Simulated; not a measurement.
# Os2As4, a composed functional: a self-consistent calculation at fixed positions

Program: an electronic-structure code (development build), plane waves with its own PAW datasets. The cell is strained, with displaced atoms. It was generated, and needn't be a real material.

## Input

Lengths are in Å, energies in eV and positions fractional. Keys for the starting density, mixing and convergence are left out.

```yaml
crystal:
  lattice:
    - [5.574965, -0.116249, -0.032891]
    - [-0.132972, 6.414676, 0.00687]
    - [-0.018311, 0.003343, 2.998621]
  atoms:
    - { symbol: Os, position: [0.992946, 0.006408, 0.006726] }
    - { symbol: Os, position: [0.494859, 0.479718, 0.496317] }
    - { symbol: As, position: [0.171746, 0.368522, 0.981275] }
    - { symbol: As, position: [0.8496, 0.635104, 0.002674] }
    - { symbol: As, position: [0.680317, 0.13808, 0.502844] }
    - { symbol: As, position: [0.31944, 0.872054, 0.513267] }
kpoints:
  mp_grid: { grid: [2, 2, 4], shift: [0, 0, 0] }
magnetization:
  spin_polarized: false
scf:
  occupations: { method: fermi_dirac, width: 0.0262 }
hamiltonian:
  pseudopotentials: { kind: paw }
  xc:
    exchange: pbe
    correlation: pbe
    exx: { coeff: 0.431, omega: 0.297 }
basis:
  ecutwfc: 420
```

## Result

The hybrid ran on the mesh above. Its free energy and density were then corrected to a 3×3×6 mesh, by adding the change that a PBE run showed between the two meshes.

- Free energy: -42208.2276 eV per cell, -7034.7046 eV per atom (its zero depends on the PAW datasets)
- Valence electrons: 92
- k-points at the start of the run: 12
- Spin: not polarised

Electrons near each atom are the smooth valence density's integral over a sphere (radii in Å: Os 1.40, As 1.40). The spheres may overlap, only waves up to 11 Å⁻¹ are summed, and the values aren't ionic charges.

| Atom | Electrons |
|---|---|
| Os 1 | 15.11 |
| Os 2 | 14.99 |
| As 3 | 14.38 |
| As 4 | 14.13 |
| As 5 | 14.29 |
| As 6 | 14.10 |

Long-wave Fourier components of the smooth valence density, as the integral over the cell of the density times exp(-iG·r), in electrons:

| h k l | d, Å | Re | Im |
|---|---|---|---|
| 0 1 0 | 6.410 | 0.13 | -2.73 |
| 1 0 0 | 5.571 | 2.72 | -0.79 |
| 1 -1 0 | 4.294 | 7.55 | -1.22 |
| 1 1 0 | 4.121 | 9.19 | 3.48 |
| 0 2 0 | 3.205 | 14.7 | 1.90 |
| 0 0 1 | 2.998 | -0.02 | 1.42 |
| 1 -2 0 | 2.829 | -33.4 | 2.68 |
| 2 0 0 | 2.785 | -3.85 | 2.40 |
| 1 2 0 | 2.730 | 32.5 | -5.07 |
| 0 1 1 | 2.718 | -8.28 | 1.18 |
| 0 1 -1 | 2.714 | -9.18 | 1.48 |
| 1 0 -1 | 2.654 | 31.8 | 0.15 |
| 1 0 1 | 2.627 | 34.7 | -0.12 |
| 2 -1 0 | 2.595 | 19.7 | -0.57 |

This state isn't known to be the ground state.
